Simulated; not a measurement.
# WRh3O, a composed functional: a self-consistent calculation at fixed positions

Program: an electronic-structure code (development build), plane waves with its own PAW datasets. The cell is a known structure type with other elements put in, at an estimated volume. It was generated, and needn't be a real material.

## Input

Lengths are in Å, energies in eV and positions fractional. Keys for the starting density, mixing and convergence are left out.

```yaml
crystal:
  lattice:
    - [3.9838475, 0.0, 0.0]
    - [0.0, 3.9838475, 0.0]
    - [0.0, 0.0, 3.9838475]
  atoms:
    - { symbol: W, position: [0.0, 0.0, 0.0] }
    - { symbol: Rh, position: [0.0, 0.5, 0.5] }
    - { symbol: Rh, position: [0.5, 0.0, 0.5] }
    - { symbol: Rh, position: [0.5, 0.5, 0.0] }
    - { symbol: O, position: [0.5, 0.5, 0.5] }
kpoints:
  mp_grid: { grid: [5, 5, 5], shift: [0.5, 0.5, 0.5] }
magnetization:
  spin_polarized: false
scf:
  occupations: { method: fermi_dirac }
  lower_state_search: "off"
hamiltonian:
  pseudopotentials: { kind: paw }
  xc: { exchange: rpbe, correlation: none }
basis:
  ecutwfc: 420
```

## Result

- Free energy: -29865.3676 eV per cell, -5973.0735 eV per atom (its zero depends on the PAW datasets)
- Energy extrapolated to zero smearing: -29865.2344 eV per cell
- Valence electrons: 71
- k-points at the start of the run: 10
- Spin: not polarised

Electrons near each atom are the smooth valence density's integral over a sphere (radii in Å: W 1.40, Rh 1.40, O 0.95). The spheres may overlap, only waves up to 11 Å⁻¹ are summed, and the values aren't ionic charges.

| Atom | Electrons |
|---|---|
| W 1 | 12.31 |
| Rh 2 | 16.72 |
| Rh 3 | 16.72 |
| Rh 4 | 16.72 |
| O 5 | 5.98 |

Long-wave Fourier components of the smooth valence density, as its integral over the cell times exp(-iG·r), in electrons:

| h k l | d, Å | Re | Im |
|---|---|---|---|
| 0 0 1 | 3.984 | -8.29 | 0.00 |
| 0 1 0 | 3.984 | -8.29 | 0.00 |
| 1 0 0 | 3.984 | -8.29 | 0.00 |
| 0 1 1 | 2.817 | 0.64 | 0.00 |
| 0 1 -1 | 2.817 | 0.64 | 0.00 |
| 1 0 1 | 2.817 | 0.64 | 0.00 |
| 1 0 -1 | 2.817 | 0.64 | 0.00 |
| 1 1 0 | 2.817 | 0.64 | 0.00 |
| 1 -1 0 | 2.817 | 0.64 | 0.00 |
| 1 1 1 | 2.300 | 25.9 | 0.00 |
| 1 1 -1 | 2.300 | 25.9 | 0.00 |
| 1 -1 1 | 2.300 | 25.9 | 0.00 |
| 1 -1 -1 | 2.300 | 25.9 | 0.00 |
| 0 0 2 | 1.992 | 26.8 | 0.00 |

This state isn't known to be the ground state.
